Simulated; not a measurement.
# Ba2Cd2Sb2F2, PBE0: a self-consistent calculation at fixed positions

Program: an electronic-structure code (development build), plane waves with its own PAW datasets. The cell matches entry 7026685 of the Crystallography Open Database, at 1.008 times its volume per atom.

## Input

Lengths are in Å, energies in eV and positions fractional. Keys for the starting density, mixing and convergence are left out.

```yaml
crystal:
  lattice:
    - [4.590825, 0.0, 0.0]
    - [0.0, 4.590825, 0.0]
    - [0.0, 0.0, 9.764727]
  atoms:
    - { symbol: Ba, position: [0.25, 0.25, 0.35865] }
    - { symbol: Ba, position: [0.75, 0.75, 0.64135] }
    - { symbol: Cd, position: [0.25, 0.75, 0.0] }
    - { symbol: Cd, position: [0.75, 0.25, 0.0] }
    - { symbol: Sb, position: [0.25, 0.25, 0.81486] }
    - { symbol: Sb, position: [0.75, 0.75, 0.18514] }
    - { symbol: F, position: [0.25, 0.75, 0.5] }
    - { symbol: F, position: [0.75, 0.25, 0.5] }
kpoints:
  mp_grid: { grid: [3, 3, 1], shift: [0, 0, 0] }
magnetization:
  spin_polarized: false
scf:
  occupations: { method: fermi_dirac }
hamiltonian:
  pseudopotentials: { kind: paw }
  xc: pbe0
basis:
  ecutwfc: 420
```

## Result

The hybrid ran on the mesh above. Its free energy and density were then corrected to a 4×4×2 mesh, by adding the change that a PBE run showed between the two meshes.

- Free energy: -43023.7955 eV per cell, -5377.9744 eV per atom (its zero depends on the PAW datasets)
- Valence electrons: 104
- k-points at the start of the run: 3
- Spin: not polarised

Electrons near each atom are the smooth valence density's integral over a sphere (radii in Å: Ba 1.40, Cd 1.40, Sb 1.40, F 0.96). The spheres may overlap, only waves up to 11 Å⁻¹ are summed, and the values aren't ionic charges.

| Atom | Electrons |
|---|---|
| Ba 1 | 7.33 |
| Ba 2 | 7.33 |
| Cd 3 | 18.72 |
| Cd 4 | 18.72 |
| Sb 5 | 13.21 |
| Sb 6 | 13.21 |
| F 7 | 6.74 |
| F 8 | 6.74 |

Long-wave Fourier components of the smooth valence density, as its integral over the cell times exp(-iG·r), in electrons:

| h k l | d, Å | Re | Im |
|---|---|---|---|
| 0 0 1 | 9.765 | 24.6 | 0.00 |
| 0 0 2 | 4.882 | 27.6 | 0.00 |
| 0 1 1 | 4.155 | 12.2 | 0.00 |
| 0 1 -1 | 4.155 | -12.2 | 0.00 |
| 1 0 1 | 4.155 | 12.2 | 0.00 |
| 1 0 -1 | 4.155 | -12.2 | 0.00 |
| 0 1 2 | 3.345 | 22.2 | 0.00 |
| 0 1 -2 | 3.345 | -22.2 | 0.00 |
| 1 0 2 | 3.345 | 22.2 | 0.00 |
| 1 0 -2 | 3.345 | -22.2 | 0.00 |
| 0 0 3 | 3.255 | 5.86 | 0.00 |
| 1 1 0 | 3.246 | 13.1 | 0.00 |
| 1 -1 0 | 3.246 | -13.1 | 0.00 |
| 1 1 1 | 3.080 | 13.4 | 0.00 |

This state isn't known to be the ground state.
